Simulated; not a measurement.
# GaSn3, PBE: a self-consistent calculation at fixed positions

Program: an electronic-structure code (development build), plane waves with its own PAW datasets. The system is an isolated atom, molecule or cluster in a periodic box.

## Input

Lengths are in Å, energies in eV and positions fractional. Keys for the starting density, mixing and convergence are left out.

```yaml
crystal:
  lattice:
    - [11.976257, 0.0, 0.0]
    - [0.0, 11.79576, 0.0]
    - [0.0, 0.0, 11.287028]
  atoms:
    - { symbol: Ga, position: [0.569308519, 0.431304258, 0.420925211] }
    - { symbol: Sn, position: [0.629742191, 0.638134517, 0.378175608] }
    - { symbol: Sn, position: [0.356411738, 0.412109251, 0.404837093] }
    - { symbol: Sn, position: [0.643588262, 0.361865483, 0.621824392] }
kpoints:
  mp_grid: { grid: [1, 1, 1], shift: [0.0, 0.0, 0.0] }
magnetization:
  spin_polarized: false
scf:
  occupations: { method: gaussian, width: 0.0347 }
  lower_state_search: "off"
hamiltonian:
  pseudopotentials: { kind: paw }
  xc: pbe
basis:
  ecutwfc: 420
```

## Result

- Free energy: -21849.7362 eV per cell, -5462.4341 eV per atom (its zero depends on the PAW datasets)
- Energy extrapolated to zero smearing: -21849.7209 eV per cell
- Valence electrons: 55
- k-points at the start of the run: 1
- Spin: not polarised

Electrons near each atom are the smooth valence density's integral over a sphere (radii in Å: Ga 1.40, Sn 1.40). The spheres may overlap, only waves up to 11 Å⁻¹ are summed, and the values aren't ionic charges.

| Atom | Electrons |
|---|---|
| Ga 1 | 12.08 |
| Sn 2 | 12.05 |
| Sn 3 | 12.05 |
| Sn 4 | 12.05 |

Long-wave Fourier components of the smooth valence density, as its integral over the cell times exp(-iG·r), in electrons:

| h k l | d, Å | Re | Im |
|---|---|---|---|
| 1 0 0 | 11.976 | -37.3 | 15.1 |
| 0 1 0 | 11.796 | -40.2 | -12.3 |
| 0 0 1 | 11.287 | -41.3 | -13.5 |
| 1 1 0 | 8.404 | 25.3 | -0.50 |
| 1 -1 0 | 8.404 | 30.2 | -16.9 |
| 1 0 1 | 8.214 | 24.8 | 0.15 |
| 1 0 -1 | 8.214 | 32.0 | -20.5 |
| 0 1 1 | 8.155 | 37.9 | 21.4 |
| 0 1 -1 | 8.155 | 23.5 | -1.38 |
| 1 1 1 | 6.741 | -20.9 | 1.97 |
| 1 1 -1 | 6.741 | -18.3 | -3.83 |
| 1 -1 1 | 6.741 | -16.7 | -7.52 |
| 1 -1 -1 | 6.741 | -30.1 | 32.9 |
| 2 0 0 | 5.988 | 1.46 | -20.8 |

This state isn't known to be the ground state.
